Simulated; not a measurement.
# Cl, PBE: a self-consistent calculation at fixed positions

Program: an electronic-structure code (development build), plane waves with its own PAW datasets. The system is an isolated atom, molecule or cluster in a periodic box.

## Input

Lengths are in Å, energies in eV and positions fractional. Keys for the starting density, mixing and convergence are left out.

```yaml
crystal:
  lattice:
    - [7.891922, 0.0, 0.0]
    - [0.0, 6.349947, 0.0]
    - [0.0, 0.0, 7.131988]
  atoms:
    - { symbol: Cl, position: [0.235241, 0.108887, 0.874215] }
kpoints:
  mp_grid: { grid: [1, 1, 1], shift: [0.0, 0.0, 0.0] }
magnetization:
  spin_polarized: false
scf:
  occupations: { method: fermi_dirac }
  lower_state_search: "off"
hamiltonian:
  pseudopotentials: { kind: paw }
  xc: pbe
basis:
  ecutwfc: 420
```

## Result

- Free energy: -1077.9458 eV per cell, -1077.9458 eV per atom (its zero depends on the PAW datasets)
- Energy extrapolated to zero smearing: -1077.8107 eV per cell
- Valence electrons: 7
- k-points at the start of the run: 1
- Spin: not polarised

Electrons near each atom are the smooth valence density's integral over a sphere (radii in Å: Cl 1.28). The spheres may overlap, only waves up to 11 Å⁻¹ are summed, and the values aren't ionic charges.

| Atom | Electrons |
|---|---|
| Cl 1 | 5.82 |

Long-wave Fourier components of the smooth valence density, as its integral over the cell times exp(-iG·r), in electrons:

| h k l | d, Å | Re | Im |
|---|---|---|---|
| 1 0 0 | 7.892 | 0.58 | -6.25 |
| 0 0 1 | 7.132 | 4.31 | 4.36 |
| 0 1 0 | 6.350 | 4.59 | -3.75 |
| 1 0 1 | 5.291 | 4.25 | -3.50 |
| 1 0 -1 | 5.291 | -3.54 | -4.22 |
| 1 1 0 | 4.947 | -2.97 | -4.42 |
| 1 -1 0 | 4.947 | 3.73 | -3.80 |
| 0 1 1 | 4.743 | 5.18 | 0.55 |
| 0 1 -1 | 4.743 | 0.50 | -5.18 |
| 1 1 1 | 4.065 | 0.93 | -4.59 |
| 1 1 -1 | 4.065 | -4.60 | -0.88 |
| 1 -1 1 | 4.065 | 4.69 | -0.02 |
| 1 -1 -1 | 4.065 | -0.06 | -4.69 |
| 2 0 0 | 3.946 | -4.49 | -0.84 |

This state isn't known to be the ground state.
